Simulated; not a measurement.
# Ru2Si2Cu2, PBE0: a self-consistent calculation at fixed positions

Program: an electronic-structure code (development build), plane waves with its own PAW datasets. The cell is a known structure type with other elements put in, at an estimated volume. It was generated, and needn't be a real material.

## Input

Lengths are in Å, energies in eV and positions fractional. Keys for the starting density, mixing and convergence are left out.

```yaml
crystal:
  lattice:
    - [3.715035, 0.0, 0.0]
    - [0.0, 3.715035, 0.0]
    - [0.0, 0.0, 5.863221]
  atoms:
    - { symbol: Ru, position: [0.75, 0.25, 0.0] }
    - { symbol: Ru, position: [0.25, 0.75, 0.0] }
    - { symbol: Si, position: [0.25, 0.25, 0.175] }
    - { symbol: Si, position: [0.75, 0.75, 0.825] }
    - { symbol: Cu, position: [0.25, 0.25, 0.679] }
    - { symbol: Cu, position: [0.75, 0.75, 0.321] }
kpoints:
  mp_grid: { grid: [3, 3, 2], shift: [0, 0, 0] }
magnetization:
  spin_polarized: false
scf:
  occupations: { method: fermi_dirac }
hamiltonian:
  pseudopotentials: { kind: paw }
  xc: pbe0
basis:
  ecutwfc: 420
```

## Result

The hybrid ran on the mesh above. Its free energy and density were then corrected to a 5×5×3 mesh, by adding the change that a PBE run showed between the two meshes.

- Free energy: -26278.2101 eV per cell, -4379.7017 eV per atom (its zero depends on the PAW datasets)
- Valence electrons: 78
- k-points at the start of the run: 6
- Spin: not polarised

Electrons near each atom are the smooth valence density's integral over a sphere (radii in Å: Ru 1.40, Si 1.40, Cu 1.40). The spheres may overlap, only waves up to 11 Å⁻¹ are summed, and the values aren't ionic charges.

| Atom | Electrons |
|---|---|
| Ru 1 | 16.55 |
| Ru 2 | 16.55 |
| Si 3 | 5.21 |
| Si 4 | 5.21 |
| Cu 5 | 18.49 |
| Cu 6 | 18.49 |

Long-wave Fourier components of the smooth valence density, as its integral over the cell times exp(-iG·r), in electrons:

| h k l | d, Å | Re | Im |
|---|---|---|---|
| 0 0 1 | 5.863 | 15.4 | 0.00 |
| 0 1 1 | 3.138 | 24.7 | 0.00 |
| 0 1 -1 | 3.138 | -24.7 | 0.00 |
| 1 0 1 | 3.138 | 24.7 | 0.00 |
| 1 0 -1 | 3.138 | -24.7 | 0.00 |
| 0 0 2 | 2.932 | -0.23 | 0.00 |
| 1 1 0 | 2.627 | -11.6 | 0.00 |
| 1 -1 0 | 2.627 | 11.6 | 0.00 |
| 1 1 1 | 2.397 | 25.8 | 0.00 |
| 1 1 -1 | 2.397 | 25.8 | 0.00 |
| 1 -1 1 | 2.397 | -25.8 | 0.00 |
| 1 -1 -1 | 2.397 | -25.8 | 0.00 |
| 0 1 2 | 2.301 | -20.5 | 0.00 |
| 0 1 -2 | 2.301 | 20.5 | 0.00 |

This state isn't known to be the ground state.
